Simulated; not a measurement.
# Se6Ho4, PBE: a self-consistent calculation at fixed positions

Program: an electronic-structure code (development build), plane waves with its own PAW datasets. The cell is a known structure type with other elements put in, at an estimated volume. It was generated, and needn't be a real material.

## Input

Lengths are in Å, energies in eV and positions fractional. Keys for the starting density, mixing and convergence are left out.

```yaml
crystal:
  lattice:
    - [3.34871851, -2.28690678, -5.91533561]
    - [-3.34871851, 6.34201493, 0.0]
    - [4.3311001, 2.28690678, 5.91533561]
  atoms:
    - { symbol: Se, position: [0.5, 0.95, 0.75] }
    - { symbol: Se, position: [0.8, 0.55, 0.75] }
    - { symbol: Se, position: [0.2, 0.25, 0.75] }
    - { symbol: Se, position: [0.5, 0.05, 0.25] }
    - { symbol: Se, position: [0.2, 0.45, 0.25] }
    - { symbol: Se, position: [0.8, 0.75, 0.25] }
    - { symbol: Ho, position: [0.7, 0.35, 0.05] }
    - { symbol: Ho, position: [0.3, 0.15, 0.45] }
    - { symbol: Ho, position: [0.3, 0.65, 0.95] }
    - { symbol: Ho, position: [0.7, 0.85, 0.55] }
kpoints:
  mp_grid: { grid: [4, 3, 3], shift: [0.0, 0.5, 0.5] }
magnetization:
  spin_polarized: true
scf:
  occupations: { method: fermi_dirac }
hamiltonian:
  pseudopotentials: { kind: paw }
  xc: pbe
basis:
  ecutwfc: 420
```

## Result

- Free energy: -78109.1219 eV per cell, -7810.9122 eV per atom (its zero depends on the PAW datasets)
- Energy extrapolated to zero smearing: -78109.0580 eV per cell
- Valence electrons: 180
- k-points at the start of the run: 19 (the crystal's symmetry wasn't imposed)
- Spin: collinear
- Total spin moment of the cell: about 0.0 μB

Electrons near each atom are the smooth valence density's integral over a sphere (radii in Å: Se 1.40, Ho 1.40). The spheres may overlap, only waves up to 11 Å⁻¹ are summed, and the values aren't ionic charges. The spin moments are the program's own, from other spheres that don't overlap.

| Atom | Electrons | Spin moment, μB |
|---|---|---|
| Se 1 | 15.12 | 0.00 |
| Se 2 | 15.12 | 0.00 |
| Se 3 | 15.12 | 0.00 |
| Se 4 | 15.12 | 0.00 |
| Se 5 | 15.12 | 0.00 |
| Se 6 | 15.12 | 0.00 |
| Ho 7 | 18.76 | 3.74 |
| Ho 8 | 18.76 | -3.74 |
| Ho 9 | 18.76 | 3.74 |
| Ho 10 | 18.76 | -3.74 |

Long-wave Fourier components of the smooth valence density, as the integral over the cell of the density times exp(-iG·r), in electrons:

| h k l | d, Å | Re | Im |
|---|---|---|---|
| 0 1 -1 | 5.231 | -32.3 | 0.00 |
| 1 0 0 | 5.231 | -32.3 | 0.00 |
| 1 -1 -1 | 5.231 | -32.3 | 0.00 |
| 1 -1 1 | 3.823 | -40.3 | 0.00 |
| 0 1 1 | 3.823 | -40.3 | 0.00 |
| 1 0 -2 | 3.823 | -40.3 | 0.00 |
| 1 1 -1 | 3.586 | 25.2 | 0.00 |
| 1 -2 0 | 3.586 | 25.2 | 0.00 |
| 2 -1 -1 | 3.586 | 25.2 | 0.00 |
| 0 0 2 | 3.234 | -23.0 | 0.00 |
| 1 1 0 | 3.136 | -56.0 | 0.00 |
| 1 -2 1 | 3.136 | -56.0 | 0.00 |
| 1 1 -2 | 3.136 | 56.0 | 0.00 |
| 2 -1 0 | 3.136 | 56.0 | 0.00 |

A later search on this cell and these settings reached a state 1.4 meV per atom lower, so the state above isn't the ground state. An open f shell has many self-consistent states, and a run often ends in a higher one.
